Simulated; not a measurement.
# P4O8, r2SCAN: a self-consistent calculation at fixed positions

Program: an electronic-structure code (development build), plane waves with its own PAW datasets. The cell is a known structure type with other elements put in, at an estimated volume. It was generated, and needn't be a real material.

## Input

Lengths are in Å, energies in eV and positions fractional. Keys for the starting density, mixing and convergence are left out.

```yaml
crystal:
  lattice:
    - [0.0, 4.361479, 0.0]
    - [5.437867, -2.180739, 0.0]
    - [1.220893, 0.0, -4.700541]
  atoms:
    - { symbol: P, position: [0.5, 0.5, 0.0] }
    - { symbol: P, position: [0.0, 0.5, 0.5] }
    - { symbol: P, position: [0.2865, 0.0, 0.75] }
    - { symbol: P, position: [0.7135, 0.0, 0.25] }
    - { symbol: O, position: [0.2424, 0.3816, 0.3251] }
    - { symbol: O, position: [0.8608, 0.6184, 0.1749] }
    - { symbol: O, position: [0.7576, 0.6184, 0.6749] }
    - { symbol: O, position: [0.1392, 0.3816, 0.8251] }
    - { symbol: O, position: [0.5078, 0.1892, 0.0363] }
    - { symbol: O, position: [0.3186, 0.8108, 0.4637] }
    - { symbol: O, position: [0.4922, 0.8108, 0.9637] }
    - { symbol: O, position: [0.6814, 0.1892, 0.5363] }
kpoints:
  mp_grid: { grid: [5, 4, 4], shift: [0.0, 0.5, 0.5] }
magnetization:
  spin_polarized: false
scf:
  occupations: { method: fermi_dirac }
  lower_state_search: "off"
hamiltonian:
  pseudopotentials: { kind: paw }
  xc: r2scan
basis:
  ecutwfc: 500
```

## Result

- Free energy: -7581.2441 eV per cell, -631.7703 eV per atom (its zero depends on the PAW datasets)
- Energy extrapolated to zero smearing: -7581.2441 eV per cell
- Valence electrons: 68
- k-points at the start of the run: 40
- Spin: not polarised

Electrons near each atom are the smooth valence density's integral over a sphere (radii in Å: P 1.39, O 0.95). The spheres may overlap, only waves up to 11 Å⁻¹ are summed, and the values aren't ionic charges.

| Atom | Electrons |
|---|---|
| P 1 | 7.08 |
| P 2 | 7.08 |
| P 3 | 5.01 |
| P 4 | 5.01 |
| O 5 | 5.84 |
| O 6 | 5.84 |
| O 7 | 5.84 |
| O 8 | 5.84 |
| O 9 | 5.84 |
| O 10 | 5.84 |
| O 11 | 5.84 |
| O 12 | 5.84 |

Long-wave Fourier components of the smooth valence density, as its integral over the cell times exp(-iG·r), in electrons:

| h k l | d, Å | Re | Im |
|---|---|---|---|
| 0 1 0 | 5.263 | -7.86 | 0.00 |
| 1 -1 0 | 4.029 | -8.20 | 0.00 |
| 1 0 0 | 4.029 | -8.20 | 0.00 |
| 1 0 1 | 3.216 | -6.24 | 0.00 |
| 1 -1 -1 | 3.216 | 6.24 | 0.00 |
| 1 0 -1 | 2.923 | -4.38 | 0.00 |
| 1 -1 1 | 2.923 | 4.38 | 0.00 |
| 1 1 0 | 2.734 | -11.6 | 0.00 |
| 1 -2 0 | 2.734 | -11.6 | 0.00 |
| 0 2 0 | 2.632 | -5.99 | 0.00 |
| 1 1 1 | 2.594 | -0.51 | 0.00 |
| 1 -2 -1 | 2.594 | 0.51 | 0.00 |
| 0 1 2 | 2.380 | 10.4 | 0.00 |
| 0 0 2 | 2.350 | 4.26 | 0.00 |

This state isn't known to be the ground state.
